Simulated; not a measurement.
# Pd2H8SnRb3, r2SCAN: a self-consistent calculation at fixed positions

Program: an electronic-structure code (development build), plane waves with its own PAW datasets. The cell is a crystal's, with a point defect. It was generated, and needn't be a real material.

## Input

Lengths are in Å, energies in eV and positions fractional. Keys for the starting density, mixing and convergence are left out.

```yaml
crystal:
  lattice:
    - [5.791259, 0.076894, -0.080551]
    - [0.076894, 5.579198, 0.049165]
    - [-0.117433, 0.071677, 8.214662]
  atoms:
    - { symbol: Pd, position: [0.012399, 0.993623, 0.001434] }
    - { symbol: Pd, position: [0.494556, 0.495155, 0.507436] }
    - { symbol: H, position: [0.195174, 0.215324, 0.9979] }
    - { symbol: H, position: [0.308105, 0.69293, 0.496907] }
    - { symbol: H, position: [0.795814, 0.789737, 0.988812] }
    - { symbol: H, position: [0.694011, 0.286331, 0.504157] }
    - { symbol: H, position: [0.998884, 0.998758, 0.196657] }
    - { symbol: H, position: [0.502908, 0.485599, 0.698252] }
    - { symbol: H, position: [0.509344, 0.491718, 0.307083] }
    - { symbol: H, position: [0.00434, 0.967918, 0.794841] }
    - { symbol: Sn, position: [0.981872, 0.490584, 0.252393] }
    - { symbol: Rb, position: [0.983964, 0.507364, 0.751642] }
    - { symbol: Rb, position: [0.498666, 0.984844, 0.244195] }
    - { symbol: Rb, position: [0.513923, 0.035644, 0.736434] }
kpoints:
  mp_grid: { grid: [3, 3, 3], shift: [0.0, 0.5, 0.5] }
magnetization:
  spin_polarized: false
scf:
  occupations: { method: fermi_dirac, width: 0.0182 }
  lower_state_search: "off"
hamiltonian:
  pseudopotentials: { kind: paw }
  xc: r2scan
basis:
  ecutwfc: 500
```

## Result

- Free energy: -29972.2939 eV per cell, -2140.8781 eV per atom (its zero depends on the PAW datasets)
- Energy extrapolated to zero smearing: -29972.2877 eV per cell
- Valence electrons: 85
- k-points at the start of the run: 14
- Spin: not polarised

Electrons near each atom are the smooth valence density's integral over a sphere (radii in Å: Pd 1.40, H 0.66, Sn 1.40, Rb 1.40). The spheres may overlap, only waves up to 11 Å⁻¹ are summed, and the values aren't ionic charges.

| Atom | Electrons |
|---|---|
| Pd 1 | 17.62 |
| Pd 2 | 17.87 |
| H 3 | 0.67 |
| H 4 | 0.74 |
| H 5 | 0.65 |
| H 6 | 0.70 |
| H 7 | 0.68 |
| H 8 | 0.74 |
| H 9 | 0.67 |
| H 10 | 0.67 |
| Sn 11 | 11.88 |
| Rb 12 | 7.49 |
| Rb 13 | 7.48 |
| Rb 14 | 7.49 |

Long-wave Fourier components of the smooth valence density, as its integral over the cell times exp(-iG·r), in electrons:

| h k l | d, Å | Re | Im |
|---|---|---|---|
| 0 0 1 | 8.211 | -0.57 | -4.08 |
| 1 0 0 | 5.788 | 4.46 | 0.86 |
| 0 1 0 | 5.577 | -4.98 | -1.07 |
| 1 0 -1 | 4.796 | 32.7 | 4.47 |
| 1 0 1 | 4.668 | 32.4 | -5.90 |
| 0 1 1 | 4.653 | 32.6 | 4.82 |
| 0 1 -1 | 4.575 | 30.6 | -2.16 |
| 0 0 2 | 4.106 | 1.79 | -2.46 |
| 1 1 0 | 4.072 | 5.27 | -0.23 |
| 1 -1 0 | 3.962 | 5.02 | -3.39 |
| 1 1 -1 | 3.658 | 0.86 | -6.40 |
| 1 1 1 | 3.638 | -6.49 | 3.19 |
| 1 -1 -1 | 3.615 | 1.64 | -6.41 |
| 1 -1 1 | 3.524 | 4.66 | 3.26 |

This state isn't known to be the ground state.
